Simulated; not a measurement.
# F12Fe2Nb2, a composed functional: a self-consistent calculation at fixed positions

Program: an electronic-structure code (development build), plane waves with its own PAW datasets. The cell is a slab in vacuum. It was generated, and needn't be a real material.

## Input

Lengths are in Å, energies in eV and positions fractional. Keys for the starting density, mixing and convergence are left out.

```yaml
crystal:
  lattice:
    - [5.292798, 0.0, 0.0]
    - [-2.644376, -4.874605, 0.0]
    - [0.0, 0.0, 25.34299282]
  atoms:
    - { symbol: F, position: [0.65596, 0.986043, 0.48920934] }
    - { symbol: F, position: [0.028984, 0.697225, 0.66460157] }
    - { symbol: F, position: [0.781725, 0.201307, 0.34961309] }
    - { symbol: F, position: [0.147442, 0.90948, 0.52744603] }
    - { symbol: F, position: [0.328281, 0.095173, 0.41518656] }
    - { symbol: F, position: [0.68898, 0.811009, 0.59171422] }
    - { symbol: F, position: [0.841964, 0.557523, 0.42542435] }
    - { symbol: F, position: [0.213079, 0.215423, 0.60551907] }
    - { symbol: F, position: [0.410119, 0.631532, 0.39793833] }
    - { symbol: F, position: [0.744245, 0.333873, 0.5753862] }
    - { symbol: F, position: [0.843385, 0.688906, 0.33539843] }
    - { symbol: F, position: [0.204259, 0.427324, 0.50382969] }
    - { symbol: Fe, position: [0.240774, 0.759744, 0.46841053] }
    - { symbol: Fe, position: [0.644421, 0.487521, 0.62591797] }
    - { symbol: Nb, position: [0.589411, 0.406896, 0.37932132] }
    - { symbol: Nb, position: [0.973427, 0.141108, 0.5413721] }
kpoints:
  mp_grid: { grid: [4, 4, 1], shift: [0.0, 0.5, 0.0] }
magnetization:
  spin_polarized: false
scf:
  occupations: { method: fermi_dirac }
  lower_state_search: "off"
hamiltonian:
  pseudopotentials: { kind: paw }
  xc: { exchange: { rpbe: 0.35, slater: 0.65 }, correlation: lyp }
efield:
  axis: 3
  dipole_correction: true
basis:
  ecutwfc: 420
```

## Result

- Free energy: -27286.9441 eV per cell, -1705.4340 eV per atom (its zero depends on the PAW datasets)
- Energy extrapolated to zero smearing: -27286.6639 eV per cell
- Valence electrons: 142
- k-points at the start of the run: 8
- Spin: not polarised

Electrons near each atom are the smooth valence density's integral over a sphere (radii in Å: F 0.96, Fe 1.40, Nb 1.40). The spheres may overlap, only waves up to 11 Å⁻¹ are summed, and the values aren't ionic charges.

| Atom | Electrons |
|---|---|
| F 1 | 6.71 |
| F 2 | 6.55 |
| F 3 | 6.64 |
| F 4 | 6.75 |
| F 5 | 6.75 |
| F 6 | 6.68 |
| F 7 | 6.88 |
| F 8 | 6.68 |
| F 9 | 6.69 |
| F 10 | 6.74 |
| F 11 | 6.70 |
| F 12 | 6.84 |
| Fe 13 | 15.77 |
| Fe 14 | 15.90 |
| Nb 15 | 12.83 |
| Nb 16 | 12.15 |

Long-wave Fourier components of the smooth valence density, as its integral over the cell times exp(-iG·r), in electrons:

| h k l | d, Å | Re | Im |
|---|---|---|---|
| 0 0 1 | 25.343 | -116 | -1.66 |
| 0 0 2 | 12.671 | 54.8 | 1.02 |
| 0 0 3 | 8.448 | 2.75 | 1.55 |
| 0 0 4 | 6.336 | -27.5 | -3.21 |
| 0 0 5 | 5.069 | 18.4 | 1.51 |
| 0 1 0 | 4.875 | -15.4 | 4.98 |
| 0 1 1 | 4.787 | 9.01 | -4.06 |
| 0 1 -1 | 4.787 | 6.40 | -2.94 |
| 1 0 0 | 4.652 | 1.21 | 10.5 |
| 1 -1 0 | 4.651 | 1.48 | -20.5 |
| 1 0 1 | 4.576 | -0.92 | 4.50 |
| 1 0 -1 | 4.576 | -1.31 | -8.81 |
| 1 -1 1 | 4.574 | 2.03 | 20.1 |
| 1 -1 -1 | 4.574 | 0.24 | 1.94 |

This state isn't known to be the ground state.
